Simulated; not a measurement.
# InCs2Cl6Na, r2SCAN: a self-consistent calculation at fixed positions

Program: an electronic-structure code (development build), plane waves with its own PAW datasets. The cell is a slab in vacuum. It was generated, and needn't be a real material.

## Input

Lengths are in Å, energies in eV and positions fractional. Keys for the starting density, mixing and convergence are left out.

```yaml
crystal:
  lattice:
    - [7.380401, 0.0, 0.0]
    - [-3.600148, 6.48746, 0.0]
    - [0.0, 0.0, 21.83071938]
  atoms:
    - { symbol: In, position: [0.262745, 0.817261, 0.61064041] }
    - { symbol: Cs, position: [0.591727, 0.45925, 0.54358613] }
    - { symbol: Cs, position: [0.221016, 0.769874, 0.40026831] }
    - { symbol: Cl, position: [0.073201, 0.960746, 0.53705609] }
    - { symbol: Cl, position: [0.215933, 0.320655, 0.40624706] }
    - { symbol: Cl, position: [0.729182, 0.294416, 0.38935959] }
    - { symbol: Cl, position: [0.560568, 0.946978, 0.53372493] }
    - { symbol: Cl, position: [0.065825, 0.481857, 0.54918702] }
    - { symbol: Cl, position: [0.714512, 0.777426, 0.40025692] }
    - { symbol: Na, position: [0.877943, 0.093471, 0.47602487] }
kpoints:
  mp_grid: { grid: [3, 3, 1], shift: [0.0, 0.0, 0.0] }
magnetization:
  spin_polarized: false
scf:
  occupations: { method: fermi_dirac, width: 0.0139 }
  lower_state_search: "off"
hamiltonian:
  pseudopotentials: { kind: paw }
  xc: r2scan
efield:
  axis: 3
  dipole_correction: true
  amplitude: 0.061
basis:
  ecutwfc: 500
```

## Result

- Free energy: -24986.7230 eV per cell, -2498.6723 eV per atom (its zero depends on the PAW datasets)
- Energy extrapolated to zero smearing: -24986.7107 eV per cell
- Valence electrons: 82
- k-points at the start of the run: 5
- Spin: not polarised

Electrons near each atom are the smooth valence density's integral over a sphere (radii in Å: In 1.40, Cs 1.40, Cl 1.28, Na 1.40). The spheres may overlap, only waves up to 11 Å⁻¹ are summed, and the values aren't ionic charges.

| Atom | Electrons |
|---|---|
| In 1 | 11.26 |
| Cs 2 | 6.67 |
| Cs 3 | 6.68 |
| Cl 4 | 6.21 |
| Cl 5 | 6.06 |
| Cl 6 | 6.02 |
| Cl 7 | 6.23 |
| Cl 8 | 6.20 |
| Cl 9 | 6.07 |
| Na 10 | 8.44 |

Long-wave Fourier components of the smooth valence density, as its integral over the cell times exp(-iG·r), in electrons:

| h k l | d, Å | Re | Im |
|---|---|---|---|
| 0 0 1 | 21.831 | -71.0 | -3.25 |
| 0 0 2 | 10.915 | 43.4 | 3.63 |
| 0 0 3 | 7.277 | -12.0 | -0.07 |
| 0 1 0 | 6.487 | 8.07 | 8.00 |
| 1 0 0 | 6.453 | 5.19 | -5.22 |
| 1 -1 0 | 6.377 | -10.9 | 4.06 |
| 0 1 1 | 6.219 | -14.3 | -3.13 |
| 0 1 -1 | 6.219 | -0.96 | -7.90 |
| 1 0 1 | 6.189 | 2.84 | 1.73 |
| 1 0 -1 | 6.189 | -13.3 | 4.16 |
| 1 -1 1 | 6.121 | 12.4 | -10.7 |
| 1 -1 -1 | 6.121 | 3.02 | 1.21 |
| 0 1 2 | 5.577 | 16.7 | -3.50 |
| 0 1 -2 | 5.577 | -3.52 | 2.38 |

This state isn't known to be the ground state.
